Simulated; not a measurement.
# Pt3SiY, r2SCAN: a self-consistent calculation at fixed positions

Program: an electronic-structure code (development build), plane waves with its own PAW datasets. The cell is a known structure type with other elements put in, at an estimated volume. It was generated, and needn't be a real material.

## Input

Lengths are in Å, energies in eV and positions fractional. Keys for the starting density, mixing and convergence are left out.

```yaml
crystal:
  lattice:
    - [4.142759, 0.0, 0.0]
    - [0.0, 4.142759, 0.0]
    - [0.0, 0.0, 5.250928]
  atoms:
    - { symbol: Pt, position: [0.5, 0.5, 0.1201] }
    - { symbol: Si, position: [0.5, 0.5, 0.68] }
    - { symbol: Pt, position: [0.0, 0.5, 0.5209] }
    - { symbol: Pt, position: [0.5, 0.0, 0.5209] }
    - { symbol: "Y", position: [0.0, 0.0, 0.0] }
kpoints:
  mp_grid: { grid: [4, 4, 4], shift: [0.0, 0.0, 0.0] }
magnetization:
  spin_polarized: false
scf:
  occupations: { method: fermi_dirac, width: 0.0207 }
  lower_state_search: "off"
hamiltonian:
  pseudopotentials: { kind: paw }
  xc: r2scan
basis:
  ecutwfc: 500
```

## Result

- Free energy: -42114.0624 eV per cell, -8422.8125 eV per atom (its zero depends on the PAW datasets)
- Energy extrapolated to zero smearing: -42114.0565 eV per cell
- Valence electrons: 69
- k-points at the start of the run: 18
- Spin: not polarised

Electrons near each atom are the smooth valence density's integral over a sphere (radii in Å: Pt 1.40, Si 1.40, Y 1.40). The spheres may overlap, only waves up to 11 Å⁻¹ are summed, and the values aren't ionic charges.

| Atom | Electrons |
|---|---|
| Pt 1 | 17.16 |
| Si 2 | 4.88 |
| Pt 3 | 17.27 |
| Pt 4 | 17.27 |
| Y 5 | 8.71 |

Long-wave Fourier components of the smooth valence density, as its integral over the cell times exp(-iG·r), in electrons:

| h k l | d, Å | Re | Im |
|---|---|---|---|
| 0 0 1 | 5.251 | -11.8 | -3.95 |
| 0 1 0 | 4.143 | -8.73 | 0.00 |
| 1 0 0 | 4.143 | -8.73 | 0.00 |
| 0 1 1 | 3.252 | -2.43 | 6.76 |
| 0 1 -1 | 3.252 | -2.43 | -6.76 |
| 1 0 1 | 3.252 | -2.43 | 6.76 |
| 1 0 -1 | 3.252 | -2.43 | -6.76 |
| 1 1 0 | 2.929 | -4.65 | 0.00 |
| 1 -1 0 | 2.929 | -4.65 | 0.00 |
| 0 0 2 | 2.626 | 22.9 | -15.1 |
| 1 1 1 | 2.558 | 28.8 | -8.15 |
| 1 1 -1 | 2.558 | 28.8 | 8.15 |
| 1 -1 1 | 2.558 | 28.8 | -8.15 |
| 1 -1 -1 | 2.558 | 28.8 | 8.15 |

This state isn't known to be the ground state.
